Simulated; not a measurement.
# PtF6Zn, r2SCAN0: a self-consistent calculation at fixed positions

Program: an electronic-structure code (development build), plane waves with its own PAW datasets. The cell is strained, with displaced atoms. It was generated, and needn't be a real material.

## Input

Lengths are in Å, energies in eV and positions fractional. Keys for the starting density, mixing and convergence are left out.

```yaml
crystal:
  lattice:
    - [2.450411, 4.215709, 0.025123]
    - [-2.463336, 4.223172, -0.016282]
    - [0.04261, -2.808238, 4.483205]
  atoms:
    - { symbol: Pt, position: [0.008911, 0.0001, 0.003897] }
    - { symbol: F, position: [0.229795, 0.644641, 0.743246] }
    - { symbol: F, position: [0.861446, 0.236568, 0.747818] }
    - { symbol: F, position: [0.64006, 0.86783, 0.742028] }
    - { symbol: F, position: [0.767229, 0.356789, 0.257867] }
    - { symbol: F, position: [0.128007, 0.765747, 0.256814] }
    - { symbol: F, position: [0.353351, 0.132304, 0.257339] }
    - { symbol: Zn, position: [0.496708, 0.49832, 0.502824] }
kpoints:
  mp_grid: { grid: [3, 3, 2], shift: [0, 0, 0] }
magnetization:
  spin_polarized: false
scf:
  occupations: { method: fermi_dirac, width: 0.0368 }
hamiltonian:
  pseudopotentials: { kind: paw }
  xc: r2scan0
basis:
  ecutwfc: 500
```

## Result

The hybrid ran on the mesh above. Its free energy and density were then corrected to a 5×5×4 mesh, by adding the change that an r2SCAN run showed between the two meshes.

- Free energy: -20710.8775 eV per cell, -2588.8597 eV per atom (its zero depends on the PAW datasets)
- Valence electrons: 72
- k-points at the start of the run: 10
- Spin: not polarised

Electrons near each atom are the smooth valence density's integral over a sphere (radii in Å: Pt 1.40, F 0.96, Zn 1.40). The spheres may overlap, only waves up to 11 Å⁻¹ are summed, and the values aren't ionic charges.

| Atom | Electrons |
|---|---|
| Pt 1 | 18.41 |
| F 2 | 6.89 |
| F 3 | 6.86 |
| F 4 | 6.83 |
| F 5 | 6.86 |
| F 6 | 6.85 |
| F 7 | 6.90 |
| Zn 8 | 12.31 |

Long-wave Fourier components of the smooth valence density, as the integral over the cell of the density times exp(-iG·r), in electrons:

| h k l | d, Å | Re | Im |
|---|---|---|---|
| 0 0 1 | 4.486 | 2.32 | -0.14 |
| 1 0 0 | 4.063 | 5.53 | -0.77 |
| 0 1 0 | 4.038 | 5.30 | -0.07 |
| 1 1 -1 | 4.024 | 5.56 | -1.06 |
| 0 1 -1 | 3.616 | 27.3 | 0.41 |
| 1 1 0 | 3.578 | 27.1 | -0.35 |
| 1 0 -1 | 3.562 | 27.3 | 0.42 |
| 1 0 1 | 2.656 | 11.8 | -1.00 |
| 1 1 -2 | 2.628 | 11.5 | 0.09 |
| 0 1 1 | 2.621 | 11.7 | -0.46 |
| 1 -1 0 | 2.457 | 2.88 | -0.74 |
| 1 2 -1 | 2.444 | 3.29 | -0.21 |
| 2 1 -1 | 2.438 | 3.10 | -0.54 |
| 0 1 -2 | 2.288 | -1.41 | 0.09 |

This state isn't known to be the ground state.
